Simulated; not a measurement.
# Co6Ta2, PBE: a self-consistent calculation at fixed positions

Program: an electronic-structure code (development build), plane waves with its own PAW datasets. The cell is strained, with displaced atoms. It was generated, and needn't be a real material.

## Input

Lengths are in Å, energies in eV and positions fractional. Keys for the starting density, mixing and convergence are left out.

```yaml
crystal:
  lattice:
    - [3.869656, 0.071561, -3.73318]
    - [-0.012404, 3.61097, -0.083964]
    - [3.862127, -0.096368, 3.72565]
  atoms:
    - { symbol: Co, position: [0.274428, 0.528124, 0.755712] }
    - { symbol: Co, position: [0.762554, 0.485194, 0.24277] }
    - { symbol: Co, position: [0.991974, 0.017761, 0.509163] }
    - { symbol: Co, position: [0.499187, 0.013831, 0.000129] }
    - { symbol: Co, position: [0.268424, 0.489682, 0.248289] }
    - { symbol: Co, position: [0.743459, 0.515759, 0.735982] }
    - { symbol: Ta, position: [0.988238, 0.006824, 0.006233] }
    - { symbol: Ta, position: [0.518084, 0.970988, 0.489682] }
kpoints:
  mp_grid: { grid: [4, 5, 4], shift: [0.5, 0.5, 0.5] }
magnetization:
  spin_polarized: false
scf:
  occupations: { method: fermi_dirac }
  lower_state_search: "off"
hamiltonian:
  pseudopotentials: { kind: paw }
  xc: pbe
basis:
  ecutwfc: 420
```

## Result

- Free energy: -50622.3847 eV per cell, -6327.7981 eV per atom (its zero depends on the PAW datasets)
- Energy extrapolated to zero smearing: -50622.2029 eV per cell
- Valence electrons: 128
- k-points at the start of the run: 40
- Spin: not polarised

Electrons near each atom are the smooth valence density's integral over a sphere (radii in Å: Co 1.39, Ta 1.40). The spheres may overlap, only waves up to 11 Å⁻¹ are summed, and the values aren't ionic charges.

| Atom | Electrons |
|---|---|
| Co 1 | 16.90 |
| Co 2 | 17.14 |
| Co 3 | 16.87 |
| Co 4 | 16.95 |
| Co 5 | 16.89 |
| Co 6 | 17.01 |
| Ta 7 | 11.32 |
| Ta 8 | 11.41 |

Long-wave Fourier components of the smooth valence density, as its integral over the cell times exp(-iG·r), in electrons:

| h k l | d, Å | Re | Im |
|---|---|---|---|
| 1 0 0 | 5.372 | -3.53 | 2.85 |
| 0 0 1 | 5.360 | 0.09 | -0.25 |
| 1 0 1 | 3.866 | -11.4 | -3.54 |
| 1 0 -1 | 3.726 | -11.5 | -1.16 |
| 0 1 0 | 3.608 | -11.5 | 0.01 |
| 0 1 -1 | 3.047 | 5.50 | -1.54 |
| 1 1 0 | 3.035 | 4.24 | -0.66 |
| 1 -1 0 | 2.957 | 1.67 | 3.61 |
| 0 1 1 | 2.942 | -5.18 | -0.95 |
| 2 0 0 | 2.686 | -11.6 | 8.09 |
| 0 0 2 | 2.680 | -12.3 | -3.69 |
| 1 1 -1 | 2.654 | -12.7 | 0.05 |
| 1 -1 1 | 2.647 | -12.8 | -0.84 |
| 1 1 1 | 2.629 | -11.6 | 6.42 |

This state isn't known to be the ground state.
